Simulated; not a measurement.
# Co3S2Sn2, BLYP: a self-consistent calculation at fixed positions

Program: an electronic-structure code (development build), plane waves with its own PAW datasets. The cell matches entry 1528948 of the Crystallography Open Database, at 1.028 times its volume per atom.

## Input

Lengths are in Å, energies in eV and positions fractional. Keys for the starting density, mixing and convergence are left out.

```yaml
crystal:
  lattice:
    - [2.703029, 4.681778, 0.0]
    - [-2.703029, 4.681778, 0.0]
    - [0.0, -3.121182, 4.415542]
  atoms:
    - { symbol: Co, position: [0.0, 0.0, 0.5] }
    - { symbol: Co, position: [0.5, 0.0, 0.5] }
    - { symbol: Co, position: [0.0, 0.5, 0.5] }
    - { symbol: S, position: [0.283, 0.283, 0.849] }
    - { symbol: S, position: [0.717, 0.717, 0.151] }
    - { symbol: Sn, position: [0.5, 0.5, 0.5] }
    - { symbol: Sn, position: [0.0, 0.0, 0.0] }
kpoints:
  mp_grid: { grid: [4, 4, 4], shift: [0.0, 0.0, 0.0] }
magnetization:
  spin_polarized: false
scf:
  occupations: { method: fermi_dirac }
  lower_state_search: "off"
hamiltonian:
  pseudopotentials: { kind: paw }
  xc: blyp
basis:
  ecutwfc: 420
```

## Result

- Free energy: -29298.7132 eV per cell, -4185.5305 eV per atom (its zero depends on the PAW datasets)
- Energy extrapolated to zero smearing: -29298.6281 eV per cell
- Valence electrons: 91
- k-points at the start of the run: 13
- Spin: not polarised

Electrons near each atom are the smooth valence density's integral over a sphere (radii in Å: Co 1.39, S 1.32, Sn 1.40). The spheres may overlap, only waves up to 11 Å⁻¹ are summed, and the values aren't ionic charges.

| Atom | Electrons |
|---|---|
| Co 1 | 17.15 |
| Co 2 | 17.15 |
| Co 3 | 17.15 |
| S 4 | 5.58 |
| S 5 | 5.58 |
| Sn 6 | 12.35 |
| Sn 7 | 12.31 |

Long-wave Fourier components of the smooth valence density, as its integral over the cell times exp(-iG·r), in electrons:

| h k l | d, Å | Re | Im |
|---|---|---|---|
| 0 0 1 | 4.415 | -39.3 | 0.00 |
| 0 1 0 | 4.414 | 13.0 | 0.00 |
| 1 0 0 | 4.414 | 13.0 | 0.00 |
| 1 1 -1 | 4.414 | 13.0 | 0.00 |
| 0 1 -1 | 3.823 | -1.16 | 0.00 |
| 1 0 -1 | 3.823 | -1.16 | 0.00 |
| 1 1 0 | 3.823 | -1.16 | 0.00 |
| 0 1 1 | 2.704 | 5.74 | 0.00 |
| 1 0 1 | 2.704 | 5.74 | 0.00 |
| 1 1 -2 | 2.704 | 5.74 | 0.00 |
| 1 2 -1 | 2.703 | 7.09 | 0.00 |
| 1 -1 0 | 2.703 | 7.09 | 0.00 |
| 2 1 -1 | 2.703 | 7.09 | 0.00 |
| 0 1 -2 | 2.306 | 8.05 | 0.00 |

This state isn't known to be the ground state.
